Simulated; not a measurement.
# NiCr2S4, HSE06: a self-consistent calculation at fixed positions

Program: an electronic-structure code (development build), plane waves with its own PAW datasets. The cell is strained, with displaced atoms. It was generated, and needn't be a real material.

## Input

Lengths are in Å, energies in eV and positions fractional. Keys for the starting density, mixing and convergence are left out.

```yaml
crystal:
  lattice:
    - [-0.019974, 3.346763, 0.028681]
    - [5.715506, -0.034692, 0.053392]
    - [-2.819585, 1.643428, -5.37485]
  atoms:
    - { symbol: Ni, position: [0.507603, 0.47885, 0.989534] }
    - { symbol: Cr, position: [0.257388, 0.782387, 0.523942] }
    - { symbol: Cr, position: [0.778147, 0.230999, 0.486985] }
    - { symbol: S, position: [0.875342, 0.485748, 0.273247] }
    - { symbol: S, position: [0.118701, 0.528915, 0.747855] }
    - { symbol: S, position: [0.36835, 0.945067, 0.229403] }
    - { symbol: S, position: [0.611353, 0.061369, 0.754504] }
kpoints:
  mp_grid: { grid: [4, 2, 2], shift: [0, 0, 0] }
magnetization:
  spin_polarized: false
scf:
  occupations: { method: cold, width: 0.1796 }
hamiltonian:
  pseudopotentials: { kind: paw }
  xc: hse06
basis:
  ecutwfc: 420
```

## Result

The hybrid ran on the mesh above. Its free energy and density were then corrected to a 6×4×4 mesh, by adding the change that a PBE run showed between the two meshes.

- Free energy: -16201.7209 eV per cell, -2314.5316 eV per atom (its zero depends on the PAW datasets)
- Valence electrons: 70
- k-points at the start of the run: 12
- Spin: not polarised

Electrons near each atom are the smooth valence density's integral over a sphere (radii in Å: Ni 1.38, Cr 1.40, S 1.32). The spheres may overlap, only waves up to 11 Å⁻¹ are summed, and the values aren't ionic charges.

| Atom | Electrons |
|---|---|
| Ni 1 | 18.09 |
| Cr 2 | 13.77 |
| Cr 3 | 13.80 |
| S 4 | 5.54 |
| S 5 | 5.54 |
| S 6 | 5.46 |
| S 7 | 5.70 |

Long-wave Fourier components of the smooth valence density, as the integral over the cell of the density times exp(-iG·r), in electrons:

| h k l | d, Å | Re | Im |
|---|---|---|---|
| 0 0 1 | 5.362 | -7.76 | 1.97 |
| 0 1 -1 | 5.045 | -17.7 | -0.86 |
| 0 1 0 | 5.043 | -12.6 | -2.06 |
| 1 0 0 | 3.210 | -12.7 | 0.38 |
| 1 0 1 | 3.179 | -13.6 | -1.07 |
| 0 1 -2 | 3.031 | -15.0 | 1.06 |
| 0 1 1 | 3.030 | -16.6 | -2.20 |
| 1 -1 1 | 2.903 | 26.6 | -3.76 |
| 1 1 0 | 2.873 | 26.0 | -1.65 |
| 0 2 -1 | 2.858 | 26.1 | 2.08 |
| 0 0 2 | 2.681 | 21.3 | 0.68 |
| 1 -1 0 | 2.569 | -10.3 | -1.59 |
| 1 1 -1 | 2.548 | 2.39 | 2.36 |
| 1 -1 2 | 2.537 | 2.46 | 2.09 |

This state isn't known to be the ground state. Spin polarisation was switched off, and a magnetic state may lie much lower.
